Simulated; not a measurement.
# F6FeSi, r2SCAN: a self-consistent calculation at fixed positions

Program: an electronic-structure code (development build), plane waves with its own PAW datasets. The cell is a known structure type with other elements put in, at an estimated volume. It was generated, and needn't be a real material.

## Input

Lengths are in Å, energies in eV and positions fractional. Keys for the starting density, mixing and convergence are left out.

```yaml
crystal:
  lattice:
    - [5.131881, 0.0, 0.0]
    - [-2.56594, 4.444345, 0.0]
    - [-2.56594, 1.481448, 4.564813]
  atoms:
    - { symbol: F, position: [0.421, 0.981, 0.249] }
    - { symbol: F, position: [0.019, 0.191, 0.249] }
    - { symbol: F, position: [0.809, 0.579, 0.249] }
    - { symbol: F, position: [0.579, 0.019, 0.751] }
    - { symbol: F, position: [0.981, 0.809, 0.751] }
    - { symbol: F, position: [0.191, 0.421, 0.751] }
    - { symbol: Fe, position: [0.5, 0.5, 0.5] }
    - { symbol: Si, position: [0.0, 0.0, 0.0] }
kpoints:
  mp_grid: { grid: [4, 4, 4], shift: [0.0, 0.0, 0.0] }
magnetization:
  spin_polarized: false
scf:
  occupations: { method: fermi_dirac }
  lower_state_search: "off"
hamiltonian:
  pseudopotentials: { kind: paw }
  xc: r2scan
basis:
  ecutwfc: 500
```

## Result

- Free energy: -9982.1768 eV per cell, -1247.7721 eV per atom (its zero depends on the PAW datasets)
- Energy extrapolated to zero smearing: -9982.1762 eV per cell
- Valence electrons: 62
- k-points at the start of the run: 14
- Spin: not polarised

Electrons near each atom are the smooth valence density's integral over a sphere (radii in Å: F 0.96, Fe 1.40, Si 1.40). The spheres may overlap, only waves up to 11 Å⁻¹ are summed, and the values aren't ionic charges.

| Atom | Electrons |
|---|---|
| F 1 | 6.66 |
| F 2 | 6.66 |
| F 3 | 6.66 |
| F 4 | 6.66 |
| F 5 | 6.66 |
| F 6 | 6.66 |
| Fe 7 | 14.56 |
| Si 8 | 3.62 |

Long-wave Fourier components of the smooth valence density, as the integral over the cell of the density times exp(-iG·r), in electrons:

| h k l | d, Å | Re | Im |
|---|---|---|---|
| 0 0 1 | 4.565 | -11.2 | 0.00 |
| 1 0 0 | 4.227 | -5.41 | 0.00 |
| 1 -1 -1 | 4.227 | -5.41 | 0.00 |
| 0 1 0 | 4.227 | -5.41 | 0.00 |
| 0 1 1 | 3.728 | 9.58 | 0.00 |
| 1 0 -1 | 3.728 | 9.58 | 0.00 |
| 1 -1 0 | 3.728 | 9.58 | 0.00 |
| 1 0 1 | 2.712 | 14.6 | 0.00 |
| 1 -1 -2 | 2.712 | 14.6 | 0.00 |
| 0 1 -1 | 2.712 | 14.6 | 0.00 |
| 1 -2 -1 | 2.566 | -2.48 | 0.00 |
| 2 -1 -1 | 2.566 | -2.48 | 0.00 |
| 1 1 0 | 2.566 | -2.48 | 0.00 |
| 0 1 2 | 2.332 | -13.9 | 0.00 |

This state isn't known to be the ground state. Spin polarisation was switched off, and a magnetic state may lie much lower.
